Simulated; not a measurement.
# Rh2La2In4, PBE: a self-consistent calculation at fixed positions

Program: an electronic-structure code (development build), plane waves with its own PAW datasets. The cell is strained, with displaced atoms. It was generated, and needn't be a real material.

## Input

Lengths are in Å, energies in eV and positions fractional. Keys for the starting density, mixing and convergence are left out.

```yaml
crystal:
  lattice:
    - [4.508021, -0.045921, -0.071984]
    - [2.306555, -5.021895, -0.040376]
    - [0.127698, -0.006796, -8.303582]
  atoms:
    - { symbol: Rh, position: [0.793565, 0.426845, 0.747685] }
    - { symbol: Rh, position: [0.20376, 0.577894, 0.247016] }
    - { symbol: La, position: [0.098155, 0.868877, 0.759664] }
    - { symbol: La, position: [0.934878, 0.109876, 0.246389] }
    - { symbol: In, position: [0.355779, 0.297226, 0.946976] }
    - { symbol: In, position: [0.653114, 0.698831, 0.453511] }
    - { symbol: In, position: [0.639678, 0.700981, 0.036882] }
    - { symbol: In, position: [0.358656, 0.287819, 0.545787] }
kpoints:
  mp_grid: { grid: [5, 4, 2], shift: [0.5, 0.0, 0.5] }
magnetization:
  spin_polarized: false
scf:
  occupations: { method: fermi_dirac }
  lower_state_search: "off"
hamiltonian:
  pseudopotentials: { kind: paw }
  xc: pbe
basis:
  ecutwfc: 420
```

## Result

- Free energy: -47702.4125 eV per cell, -5962.8016 eV per atom (its zero depends on the PAW datasets)
- Energy extrapolated to zero smearing: -47702.3553 eV per cell
- Valence electrons: 108
- k-points at the start of the run: 20
- Spin: not polarised

Electrons near each atom are the smooth valence density's integral over a sphere (radii in Å: Rh 1.40, La 1.40, In 1.40). The spheres may overlap, only waves up to 11 Å⁻¹ are summed, and the values aren't ionic charges.

| Atom | Electrons |
|---|---|
| Rh 1 | 16.31 |
| Rh 2 | 16.29 |
| La 3 | 8.29 |
| La 4 | 8.30 |
| In 5 | 11.56 |
| In 6 | 11.54 |
| In 7 | 11.57 |
| In 8 | 11.53 |

Long-wave Fourier components of the smooth valence density, as its integral over the cell times exp(-iG·r), in electrons:

| h k l | d, Å | Re | Im |
|---|---|---|---|
| 0 0 1 | 8.300 | 0.87 | 1.10 |
| 0 1 0 | 4.998 | -26.9 | 0.83 |
| 0 1 1 | 4.284 | 14.0 | 0.07 |
| 0 1 -1 | 4.279 | -14.2 | 1.67 |
| 0 0 2 | 4.150 | -7.02 | 1.30 |
| 1 1 0 | 4.140 | -5.01 | -0.76 |
| 1 0 0 | 4.076 | -5.38 | -0.79 |
| 1 1 1 | 3.749 | 15.1 | -0.55 |
| 1 0 1 | 3.700 | -10.9 | -2.27 |
| 1 1 -1 | 3.662 | -12.5 | 0.71 |
| 1 0 -1 | 3.619 | 10.7 | 0.50 |
| 0 1 2 | 3.195 | 5.35 | 0.03 |
| 0 1 -2 | 3.191 | 6.85 | -0.27 |
| 1 1 2 | 2.975 | -26.4 | -1.20 |

This state isn't known to be the ground state.
